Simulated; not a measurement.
# Ag2Ge2Ca, a composed functional: a self-consistent calculation at fixed positions

Program: an electronic-structure code (development build), plane waves with its own PAW datasets. The cell is strained, with displaced atoms. It was generated, and needn't be a real material.

## Input

Lengths are in Å, energies in eV and positions fractional. Keys for the starting density, mixing and convergence are left out.

```yaml
crystal:
  lattice:
    - [0.099325, 4.387948, 0.012203]
    - [4.324682, 0.099325, -0.050719]
    - [2.276018, 2.228234, -5.466316]
  atoms:
    - { symbol: Ag, position: [0.75141, 0.257638, 0.497334] }
    - { symbol: Ag, position: [0.234263, 0.747027, 0.518441] }
    - { symbol: Ge, position: [0.396183, 0.406664, 0.214829] }
    - { symbol: Ge, position: [0.608246, 0.608747, 0.776956] }
    - { symbol: Ca, position: [0.996288, 0.003726, 0.99575] }
kpoints:
  mp_grid: { grid: [3, 3, 2], shift: [0, 0, 0] }
magnetization:
  spin_polarized: false
scf:
  occupations: { method: fermi_dirac }
hamiltonian:
  pseudopotentials: { kind: paw }
  xc:
    exchange: pbe
    correlation: pbe
    exx: { coeff: 0.471, omega: 0.236 }
basis:
  ecutwfc: 420
```

## Result

The hybrid ran on the mesh above. Its free energy and density were then corrected to a 5×5×4 mesh, by adding the change that a PBE run showed between the two meshes.

- Free energy: -25606.5901 eV per cell, -5121.3180 eV per atom (its zero depends on the PAW datasets)
- Valence electrons: 76
- k-points at the start of the run: 10
- Spin: not polarised

Electrons near each atom are the smooth valence density's integral over a sphere (radii in Å: Ag 1.40, Ge 1.40, Ca 1.40). The spheres may overlap, only waves up to 11 Å⁻¹ are summed, and the values aren't ionic charges.

| Atom | Electrons |
|---|---|
| Ag 1 | 18.20 |
| Ag 2 | 18.21 |
| Ge 3 | 12.99 |
| Ge 4 | 13.06 |
| Ca 5 | 8.32 |

Long-wave Fourier components of the smooth valence density, as its integral over the cell times exp(-iG·r), in electrons:

| h k l | d, Å | Re | Im |
|---|---|---|---|
| 0 0 1 | 5.446 | -20.4 | 1.98 |
| 1 0 0 | 4.076 | -9.15 | 0.48 |
| 1 0 1 | 4.058 | -9.80 | 0.14 |
| 0 1 1 | 4.049 | -10.7 | 0.46 |
| 0 1 0 | 3.984 | -12.1 | 0.72 |
| 1 1 1 | 3.150 | -0.67 | -0.07 |
| 1 -1 0 | 3.009 | -0.58 | -0.59 |
| 0 1 2 | 2.812 | 17.3 | -0.09 |
| 1 0 -1 | 2.805 | 10.7 | -0.62 |
| 1 0 2 | 2.788 | 12.4 | 0.84 |
| 0 1 -1 | 2.748 | 15.2 | -0.74 |
| 1 1 2 | 2.742 | 30.9 | -1.37 |
| 0 0 2 | 2.723 | 11.4 | -2.90 |
| 1 1 0 | 2.712 | 33.2 | 0.41 |

This state isn't known to be the ground state.
